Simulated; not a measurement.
# Sn2Rh2Co2, HSE06: a self-consistent calculation at fixed positions

Program: an electronic-structure code (development build), plane waves with its own PAW datasets. The cell is a known structure type with other elements put in, at an estimated volume. It was generated, and needn't be a real material.

## Input

Lengths are in Å, energies in eV and positions fractional. Keys for the starting density, mixing and convergence are left out.

```yaml
crystal:
  lattice:
    - [2.0697, 3.584822, 0.0]
    - [-2.0697, 3.584822, 0.0]
    - [0.0, 0.0, 5.232524]
  atoms:
    - { symbol: Sn, position: [0.3333, 0.3334, 0.25] }
    - { symbol: Sn, position: [0.6666, 0.6667, 0.75] }
    - { symbol: Rh, position: [0.3333, 0.3334, 0.75] }
    - { symbol: Rh, position: [0.6666, 0.6667, 0.25] }
    - { symbol: Co, position: [0.0, 0.0, 0.0] }
    - { symbol: Co, position: [0.0, 0.0, 0.5] }
kpoints:
  mp_grid: { grid: [3, 3, 2], shift: [0, 0, 0] }
magnetization:
  spin_polarized: false
scf:
  occupations: { method: methfessel_paxton, width: 0.022 }
hamiltonian:
  pseudopotentials: { kind: paw }
  xc: hse06
basis:
  ecutwfc: 420
```

## Result

The hybrid ran on the mesh above. Its free energy and density were then corrected to a 5×5×4 mesh, by adding the change that a PBE run showed between the two meshes.

- Free energy: -35112.3524 eV per cell, -5852.0587 eV per atom (its zero depends on the PAW datasets)
- Valence electrons: 96
- k-points at the start of the run: 8
- Spin: not polarised

Electrons near each atom are the smooth valence density's integral over a sphere (radii in Å: Sn 1.40, Rh 1.40, Co 1.39). The spheres may overlap, only waves up to 11 Å⁻¹ are summed, and the values aren't ionic charges.

| Atom | Electrons |
|---|---|
| Sn 1 | 12.98 |
| Sn 2 | 12.98 |
| Rh 3 | 17.01 |
| Rh 4 | 17.01 |
| Co 5 | 17.01 |
| Co 6 | 17.01 |

Long-wave Fourier components of the smooth valence density, as its integral over the cell times exp(-iG·r), in electrons:

| h k l | d, Å | Re | Im |
|---|---|---|---|
| 0 1 0 | 3.585 | 5.86 | 0.01 |
| 1 0 0 | 3.585 | 5.86 | -0.01 |
| 1 1 0 | 3.585 | 5.84 | 0.00 |
| 0 1 1 | 2.957 | 4.51 | 0.00 |
| 0 1 -1 | 2.957 | -4.51 | 0.00 |
| 1 0 1 | 2.957 | 4.51 | 0.00 |
| 1 0 -1 | 2.957 | -4.51 | 0.00 |
| 1 1 1 | 2.957 | -4.51 | 0.00 |
| 1 1 -1 | 2.957 | 4.51 | 0.00 |
| 0 0 2 | 2.616 | -9.97 | 0.00 |
| 0 1 2 | 2.113 | 33.0 | 0.00 |
| 0 1 -2 | 2.113 | 33.0 | 0.00 |
| 1 0 2 | 2.113 | 33.0 | 0.00 |
| 1 0 -2 | 2.113 | 33.0 | 0.00 |

This state isn't known to be the ground state.
